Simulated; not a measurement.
# MnLiO2, a composed functional: a self-consistent calculation at fixed positions

Program: an electronic-structure code (development build), plane waves with its own PAW datasets. The cell is a known structure type with other elements put in, at an estimated volume. It was generated, and needn't be a real material.

## Input

Lengths are in Å, energies in eV and positions fractional. Keys for the starting density, mixing and convergence are left out.

```yaml
crystal:
  lattice:
    - [2.99365, 0.0, 0.0]
    - [-1.496825, 2.59258, 0.0]
    - [-1.496825, 0.864193, 4.72508]
  atoms:
    - { symbol: Mn, position: [0.0, 0.0, 0.0], spin: 4.5 }
    - { symbol: Li, position: [0.5, 0.5, 0.5] }
    - { symbol: O, position: [0.25, 0.75, 0.75] }
    - { symbol: O, position: [0.75, 0.25, 0.25] }
kpoints:
  mp_grid: { grid: [7, 7, 4], shift: [0, 0, 0] }
magnetization:
  spin_polarized: true
scf:
  occupations: { method: fermi_dirac, width: 0.0545 }
hamiltonian:
  pseudopotentials: { kind: paw }
  xc:
    exchange: pbe
    correlation: pbe
    exx: { coeff: 0.389, omega: 0.264 }
basis:
  ecutwfc: 420
```

## Result

- Free energy: -5239.3421 eV per cell, -1309.8355 eV per atom (its zero depends on the PAW datasets)
- Energy extrapolated to zero smearing: -5239.3421 eV per cell
- Valence electrons: 30
- k-points at the start of the run: 60
- Spin: collinear
- Total spin moment of the cell: about 4.0 μB

Electrons near each atom are the smooth valence density's integral over a sphere (radii in Å: Mn 1.40, Li 1.40, O 0.95). The spheres may overlap, only waves up to 11 Å⁻¹ are summed, and the values aren't ionic charges. The spin moments are the program's own, from other spheres that don't overlap.

| Atom | Electrons | Spin moment, μB |
|---|---|---|
| Mn 1 | 14.46 | 3.59 |
| Li 2 | 3.46 | 0.00 |
| O 3 | 5.73 | 0.02 |
| O 4 | 5.73 | 0.02 |

Long-wave Fourier components of the smooth valence density, as its integral over the cell times exp(-iG·r), in electrons:

| h k l | d, Å | Re | Im |
|---|---|---|---|
| 0 0 1 | 4.725 | 10.1 | 0.00 |
| 1 0 0 | 2.550 | 7.44 | 0.00 |
| 1 -1 -1 | 2.550 | 7.47 | 0.00 |
| 0 1 0 | 2.550 | 7.44 | 0.00 |
| 0 1 1 | 2.435 | 2.86 | 0.00 |
| 1 0 -1 | 2.435 | 2.86 | 0.00 |
| 1 -1 0 | 2.435 | 2.85 | 0.00 |
| 0 0 2 | 2.362 | 2.92 | 0.00 |
| 1 0 1 | 2.092 | 15.8 | 0.00 |
| 1 -1 -2 | 2.092 | 15.9 | 0.00 |
| 0 1 -1 | 2.092 | 15.8 | 0.00 |
| 0 1 2 | 1.913 | 5.71 | 0.00 |
| 1 0 -2 | 1.913 | 5.71 | 0.00 |
| 1 -1 1 | 1.913 | 5.65 | 0.00 |

This state isn't known to be the ground state.
